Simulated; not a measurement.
# SnLuAu, a composed functional: a self-consistent calculation at fixed positions

Program: an electronic-structure code (development build), plane waves with its own PAW datasets. The cell matches entry 1510228 of the Crystallography Open Database, at 1.014 times its volume per atom.

## Input

Lengths are in Å, energies in eV and positions fractional. Keys for the starting density, mixing and convergence are left out.

```yaml
crystal:
  lattice:
    - [0.0, 3.297513, 3.297513]
    - [3.297513, 0.0, 3.297513]
    - [3.297513, 3.297513, 0.0]
  atoms:
    - { symbol: Sn, position: [0.0, 0.0, 0.0] }
    - { symbol: Lu, position: [0.5, 0.5, 0.5] }
    - { symbol: Au, position: [0.25, 0.25, 0.25] }
kpoints:
  mp_grid: { grid: [5, 5, 5], shift: [0.0, 0.0, 0.0] }
magnetization:
  spin_polarized: false
scf:
  occupations: { method: fermi_dirac }
  lower_state_search: "off"
hamiltonian:
  pseudopotentials: { kind: paw }
  xc: { exchange: rpbe, correlation: lyp }
basis:
  ecutwfc: 420
```

## Result

- Free energy: -33913.6268 eV per cell, -11304.5423 eV per atom (its zero depends on the PAW datasets)
- Energy extrapolated to zero smearing: -33913.6211 eV per cell
- Valence electrons: 58
- k-points at the start of the run: 10
- Spin: not polarised

Electrons near each atom are the smooth valence density's integral over a sphere (radii in Å: Sn 1.40, Lu 1.40, Au 1.40). The spheres may overlap, only waves up to 11 Å⁻¹ are summed, and the values aren't ionic charges.

| Atom | Electrons |
|---|---|
| Sn 1 | 12.36 |
| Lu 2 | 22.92 |
| Au 3 | 18.08 |

Long-wave Fourier components of the smooth valence density, as its integral over the cell times exp(-iG·r), in electrons:

| h k l | d, Å | Re | Im |
|---|---|---|---|
| 0 1 0 | 3.808 | -9.56 | -14.0 |
| 1 0 0 | 3.808 | -9.56 | -14.0 |
| 0 0 1 | 3.808 | -9.56 | -14.0 |
| 1 1 1 | 3.808 | -9.56 | 14.0 |
| 0 1 1 | 3.297 | 14.3 | 0.00 |
| 1 0 1 | 3.297 | 14.3 | 0.00 |
| 1 1 0 | 3.297 | 14.3 | 0.00 |
| 1 -1 0 | 2.332 | 29.5 | 0.00 |
| 0 1 -1 | 2.332 | 29.5 | 0.00 |
| 1 0 -1 | 2.332 | 29.5 | 0.00 |
| 1 2 1 | 2.332 | 29.5 | 0.00 |
| 2 1 1 | 2.332 | 29.5 | 0.00 |
| 1 1 2 | 2.332 | 29.5 | 0.00 |
| 1 -1 1 | 1.988 | -7.34 | -6.82 |

This state isn't known to be the ground state.
